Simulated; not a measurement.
# Au3Gd3Al3, a composed functional: a self-consistent calculation at fixed positions

Program: an electronic-structure code (development build), plane waves with its own PAW datasets. The cell is a known structure type with other elements put in, at an estimated volume. It was generated, and needn't be a real material.

## Input

Lengths are in Å, energies in eV and positions fractional. Keys for the starting density, mixing and convergence are left out.

```yaml
crystal:
  lattice:
    - [7.394024, 0.0, 0.0]
    - [-3.697012, 6.403417, 0.0]
    - [0.0, 0.0, 3.821846]
  atoms:
    - { symbol: Au, position: [0.0, 0.0, 0.5] }
    - { symbol: Au, position: [0.3333, 0.6667, 0.0] }
    - { symbol: Au, position: [0.6667, 0.3333, 0.0] }
    - { symbol: Gd, position: [0.595, 0.0, 0.5] }
    - { symbol: Gd, position: [0.405, 0.405, 0.5] }
    - { symbol: Gd, position: [0.0, 0.595, 0.5] }
    - { symbol: Al, position: [0.255, 0.0, 0.0] }
    - { symbol: Al, position: [0.745, 0.745, 0.0] }
    - { symbol: Al, position: [0.0, 0.255, 0.0] }
kpoints:
  mp_grid: { grid: [3, 3, 5], shift: [0.0, 0.0, 0.5] }
magnetization:
  spin_polarized: false
scf:
  occupations: { method: fermi_dirac }
  lower_state_search: "off"
hamiltonian:
  pseudopotentials: { kind: paw }
  xc: { exchange: { b88: 0.28, rpbe: 0.72 }, correlation: lda }
basis:
  ecutwfc: 420
```

## Result

- Free energy: -69703.1573 eV per cell, -7744.7953 eV per atom (its zero depends on the PAW datasets)
- Energy extrapolated to zero smearing: -69702.4872 eV per cell
- Valence electrons: 120
- k-points at the start of the run: 12
- Spin: not polarised

Electrons near each atom are the smooth valence density's integral over a sphere (radii in Å: Au 1.40, Gd 1.40, Al 1.40). The spheres may overlap, only waves up to 11 Å⁻¹ are summed, and the values aren't ionic charges.

| Atom | Electrons |
|---|---|
| Au 1 | 18.14 |
| Au 2 | 18.11 |
| Au 3 | 18.11 |
| Gd 4 | 16.00 |
| Gd 5 | 15.99 |
| Gd 6 | 16.00 |
| Al 7 | 2.14 |
| Al 8 | 2.14 |
| Al 9 | 2.14 |

Long-wave Fourier components of the smooth valence density, as the integral over the cell of the density times exp(-iG·r), in electrons:

| h k l | d, Å | Re | Im |
|---|---|---|---|
| 0 1 0 | 6.403 | -8.22 | 0.00 |
| 1 0 0 | 6.403 | -8.22 | 0.00 |
| 1 -1 0 | 6.403 | -8.24 | 0.00 |
| 0 0 1 | 3.822 | -20.4 | 0.00 |
| 1 1 0 | 3.697 | 24.1 | 23.2 |
| 1 -2 0 | 3.697 | 24.1 | 23.2 |
| 2 -1 0 | 3.697 | 24.1 | -23.2 |
| 0 1 1 | 3.282 | -17.3 | 0.00 |
| 0 1 -1 | 3.282 | -17.3 | 0.00 |
| 1 0 1 | 3.282 | -17.3 | 0.00 |
| 1 0 -1 | 3.282 | -17.3 | 0.00 |
| 1 -1 1 | 3.282 | -17.3 | 0.00 |
| 1 -1 -1 | 3.282 | -17.3 | 0.00 |
| 0 2 0 | 3.202 | 18.6 | 0.00 |

A later search on this cell and these settings reached a state 27 meV per atom lower, so the state above isn't the ground state. Spin polarisation was switched off, and a magnetic state may lie much lower.
